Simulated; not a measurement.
# Ga2RuO4, r2SCAN: a self-consistent calculation at fixed positions

Program: an electronic-structure code (development build), plane waves with its own PAW datasets. The cell is a known structure type with other elements put in, then strained and with its atoms displaced. It was generated, and needn't be a real material.

## Input

Lengths are in Å, energies in eV and positions fractional. Keys for the starting density, mixing and convergence are left out.

```yaml
crystal:
  lattice:
    - [-0.031259, 3.52547, 0.033478]
    - [3.459193, -0.031259, 0.024108]
    - [1.67434, 1.692076, -5.727069]
  atoms:
    - { symbol: Ga, position: [0.323999, 0.326781, 0.29479] }
    - { symbol: Ga, position: [0.626963, 0.626645, 0.72094] }
    - { symbol: Ru, position: [0.992268, 0.99987, 0.002617] }
    - { symbol: O, position: [0.467273, 0.003029, 0.016439] }
    - { symbol: O, position: [0.010578, 0.504029, 0.01375] }
    - { symbol: O, position: [0.176899, 0.120177, 0.646531] }
    - { symbol: O, position: [0.820367, 0.881457, 0.299983] }
kpoints:
  mp_grid: { grid: [5, 5, 3], shift: [0.0, 0.0, 0.5] }
magnetization:
  spin_polarized: false
scf:
  occupations: { method: fermi_dirac }
  lower_state_search: "off"
hamiltonian:
  pseudopotentials: { kind: paw }
  xc: r2scan
basis:
  ecutwfc: 500
```

## Result

- Free energy: -15736.7810 eV per cell, -2248.1116 eV per atom (its zero depends on the PAW datasets)
- Energy extrapolated to zero smearing: -15736.7477 eV per cell
- Valence electrons: 66
- k-points at the start of the run: 38
- Spin: not polarised

Electrons near each atom are the smooth valence density's integral over a sphere (radii in Å: Ga 1.40, Ru 1.40, O 0.95). The spheres may overlap, only waves up to 11 Å⁻¹ are summed, and the values aren't ionic charges.

| Atom | Electrons |
|---|---|
| Ga 1 | 11.95 |
| Ga 2 | 11.76 |
| Ru 3 | 18.37 |
| O 4 | 6.07 |
| O 5 | 6.12 |
| O 6 | 5.66 |
| O 7 | 5.86 |

Long-wave Fourier components of the smooth valence density, as its integral over the cell times exp(-iG·r), in electrons:

| h k l | d, Å | Re | Im |
|---|---|---|---|
| 0 0 1 | 5.755 | 14.2 | -1.83 |
| 1 0 0 | 3.388 | 3.76 | -2.41 |
| 1 0 1 | 3.352 | 3.44 | -1.19 |
| 0 1 0 | 3.325 | 6.21 | -1.61 |
| 0 1 1 | 3.299 | 0.48 | -1.02 |
| 0 0 2 | 2.877 | -2.74 | -2.04 |
| 1 0 -1 | 2.621 | 15.7 | 3.80 |
| 0 1 -1 | 2.587 | 15.7 | 4.52 |
| 1 0 2 | 2.571 | 15.1 | -2.69 |
| 0 1 2 | 2.551 | 15.4 | -2.19 |
| 1 -1 0 | 2.491 | 23.7 | -0.10 |
| 1 1 1 | 2.446 | 23.0 | 5.86 |
| 1 -1 -1 | 2.289 | -8.87 | -0.20 |
| 1 -1 1 | 2.283 | -4.12 | 0.20 |

This state isn't known to be the ground state.
